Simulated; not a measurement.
# Ti, PBE0: a self-consistent calculation at fixed positions

Program: an electronic-structure code (development build), plane waves with its own PAW datasets. The system is an isolated atom, molecule or cluster in a periodic box.

## Input

Lengths are in Å, energies in eV and positions fractional. Keys for the starting density, mixing and convergence are left out.

```yaml
crystal:
  lattice:
    - [9.61145, 0.0, 0.0]
    - [0.0, 9.43114, 0.0]
    - [0.0, 0.0, 9.359493]
  atoms:
    - { symbol: Ti, position: [0.5, 0.5, 0.5], spin: 2.0 }
kpoints:
  mp_grid: { grid: [1, 1, 1], shift: [0, 0, 0] }
magnetization:
  spin_polarized: true
scf:
  occupations: { method: gaussian, width: 0.0365 }
hamiltonian:
  pseudopotentials: { kind: paw }
  xc: pbe0
basis:
  ecutwfc: 420
```

## Result

- Free energy: -2495.1264 eV per cell, -2495.1264 eV per atom (its zero depends on the PAW datasets)
- Energy extrapolated to zero smearing: -2495.1264 eV per cell
- Valence electrons: 12
- k-points at the start of the run: 1
- Spin: collinear
- Total spin moment of the cell: about 2.0 μB

Electrons near each atom are the smooth valence density's integral over a sphere (radii in Å: Ti 1.40). The spheres may overlap, only waves up to 11 Å⁻¹ are summed, and the values aren't ionic charges. The spin moments are the program's own, from other spheres that don't overlap.

| Atom | Electrons | Spin moment, μB |
|---|---|---|
| Ti 1 | 10.28 | 2.00 |

Long-wave Fourier components of the smooth valence density, as its integral over the cell times exp(-iG·r), in electrons:

| h k l | d, Å | Re | Im |
|---|---|---|---|
| 1 0 0 | 9.611 | -11.2 | 0.00 |
| 0 1 0 | 9.431 | -11.1 | 0.00 |
| 0 0 1 | 9.360 | -11.1 | 0.00 |
| 1 1 0 | 6.732 | 10.4 | 0.00 |
| 1 -1 0 | 6.732 | 10.4 | 0.00 |
| 1 0 1 | 6.705 | 10.4 | 0.00 |
| 1 0 -1 | 6.705 | 10.4 | 0.00 |
| 0 1 1 | 6.643 | 10.4 | 0.00 |
| 0 1 -1 | 6.643 | 10.4 | 0.00 |
| 1 1 1 | 5.465 | -9.81 | 0.00 |
| 1 1 -1 | 5.465 | -9.81 | 0.00 |
| 1 -1 1 | 5.465 | -9.81 | 0.00 |
| 1 -1 -1 | 5.465 | -9.81 | 0.00 |
| 2 0 0 | 4.806 | 9.38 | 0.00 |

This state isn't known to be the ground state.
